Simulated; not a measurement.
# FeO3Ba, PBE: a self-consistent calculation at fixed positions

Program: an electronic-structure code (development build), plane waves with its own PAW datasets. The cell is strained, with displaced atoms. It was generated, and needn't be a real material.

## Input

Lengths are in Å, energies in eV and positions fractional. Keys for the starting density, mixing and convergence are left out.

```yaml
crystal:
  lattice:
    - [4.057194, -0.035312, -0.000908]
    - [-0.035312, 4.045972, 0.029229]
    - [-0.000908, 0.029229, 3.921794]
  atoms:
    - { symbol: Fe, position: [0.498429, 0.496533, 0.501266] }
    - { symbol: O, position: [0.502315, 0.498967, 0.998819] }
    - { symbol: O, position: [0.002149, 0.492641, 0.498984] }
    - { symbol: O, position: [0.50694, 0.99646, 0.490999] }
    - { symbol: Ba, position: [0.00956, 0.001479, 0.999508] }
kpoints:
  mp_grid: { grid: [5, 5, 5], shift: [0.5, 0.5, 0.0] }
magnetization:
  spin_polarized: false
scf:
  occupations: { method: fermi_dirac, width: 0.0583 }
  lower_state_search: "off"
hamiltonian:
  pseudopotentials: { kind: paw }
  xc: pbe
basis:
  ecutwfc: 420
```

## Result

- Free energy: -12133.2713 eV per cell, -2426.6543 eV per atom (its zero depends on the PAW datasets)
- Energy extrapolated to zero smearing: -12133.2184 eV per cell
- Valence electrons: 44
- k-points at the start of the run: 63
- Spin: not polarised

Electrons near each atom are the smooth valence density's integral over a sphere (radii in Å: Fe 1.40, O 0.95, Ba 1.40). The spheres may overlap, only waves up to 11 Å⁻¹ are summed, and the values aren't ionic charges.

| Atom | Electrons |
|---|---|
| Fe 1 | 16.08 |
| O 2 | 5.59 |
| O 3 | 5.58 |
| O 4 | 5.58 |
| Ba 5 | 7.42 |

Long-wave Fourier components of the smooth valence density, as the integral over the cell of the density times exp(-iG·r), in electrons:

| h k l | d, Å | Re | Im |
|---|---|---|---|
| 1 0 0 | 4.057 | -12.7 | -0.22 |
| 0 1 0 | 4.045 | -12.7 | -0.49 |
| 0 0 1 | 3.921 | -12.7 | -0.17 |
| 1 -1 0 | 2.890 | 9.82 | 0.17 |
| 1 1 0 | 2.840 | 9.62 | 0.05 |
| 0 1 1 | 2.837 | 9.66 | -0.04 |
| 1 0 -1 | 2.820 | 9.56 | -0.24 |
| 1 0 1 | 2.819 | 9.58 | -0.03 |
| 0 1 -1 | 2.795 | 9.50 | 0.61 |
| 1 -1 -1 | 2.338 | 3.13 | -0.86 |
| 1 -1 1 | 2.315 | 3.06 | -0.17 |
| 1 1 1 | 2.311 | 3.04 | -0.08 |
| 1 1 -1 | 2.289 | 2.94 | -0.74 |
| 2 0 0 | 2.028 | 18.6 | -0.39 |

This state isn't known to be the ground state. Spin polarisation was switched off, and a magnetic state may lie much lower.
